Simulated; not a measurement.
# Os2Al2Ge2, r2SCANh: a self-consistent calculation at fixed positions

Program: an electronic-structure code (development build), plane waves with its own PAW datasets. The cell is a known structure type with other elements put in, at an estimated volume. It was generated, and needn't be a real material.

## Input

Lengths are in Å, energies in eV and positions fractional. Keys for the starting density, mixing and convergence are left out.

```yaml
crystal:
  lattice:
    - [3.954443, 0.0, 0.0]
    - [0.0, 3.954443, 0.0]
    - [0.0, 0.0, 5.994305]
  atoms:
    - { symbol: Os, position: [0.0, 0.0, 0.0], spin: 2.0 }
    - { symbol: Os, position: [0.5, 0.5, 0.0], spin: 2.0 }
    - { symbol: Al, position: [0.5, 0.0, 0.727], spin: 0.0 }
    - { symbol: Al, position: [0.0, 0.5, 0.273], spin: 0.0 }
    - { symbol: Ge, position: [0.5, 0.0, 0.28], spin: 0.0 }
    - { symbol: Ge, position: [0.0, 0.5, 0.72], spin: 0.0 }
kpoints:
  mp_grid: { grid: [3, 3, 2], shift: [0, 0, 0] }
magnetization:
  spin_polarized: true
scf:
  occupations: { method: fermi_dirac }
hamiltonian:
  pseudopotentials: { kind: paw }
  xc: r2scanh
basis:
  ecutwfc: 500
```

## Result

The hybrid ran on the mesh above. Its free energy and density were then corrected to a 5×5×3 mesh, by adding the change that an r2SCAN run showed between the two meshes.

- Free energy: -32478.3178 eV per cell, -5413.0530 eV per atom (its zero depends on the PAW datasets)
- Valence electrons: 66
- k-points at the start of the run: 6
- Spin: collinear, with every site's spin moment under 0.01 μB

Electrons near each atom are the smooth valence density's integral over a sphere (radii in Å: Os 1.40, Al 1.40, Ge 1.40). The spheres may overlap, only waves up to 11 Å⁻¹ are summed, and the values aren't ionic charges.

| Atom | Electrons |
|---|---|
| Os 1 | 15.33 |
| Os 2 | 15.33 |
| Al 3 | 2.45 |
| Al 4 | 2.45 |
| Ge 5 | 13.26 |
| Ge 6 | 13.26 |

Long-wave Fourier components of the smooth valence density, as its integral over the cell times exp(-iG·r), in electrons:

| h k l | d, Å | Re | Im |
|---|---|---|---|
| 0 0 1 | 5.994 | 22.4 | 0.00 |
| 0 1 1 | 3.301 | 0.00 | -18.6 |
| 0 1 -1 | 3.301 | 0.00 | 18.6 |
| 1 0 1 | 3.301 | 0.00 | 18.6 |
| 1 0 -1 | 3.301 | 0.00 | -18.6 |
| 0 0 2 | 2.997 | -0.61 | 0.00 |
| 1 1 0 | 2.796 | -2.29 | 0.00 |
| 1 -1 0 | 2.796 | -2.29 | 0.00 |
| 1 1 1 | 2.534 | 18.3 | 0.00 |
| 1 1 -1 | 2.534 | 18.3 | 0.00 |
| 1 -1 1 | 2.534 | 18.3 | 0.00 |
| 1 -1 -1 | 2.534 | 18.3 | 0.00 |
| 0 1 2 | 2.389 | 0.00 | 6.34 |
| 0 1 -2 | 2.389 | 0.00 | -6.34 |

This state isn't known to be the ground state.
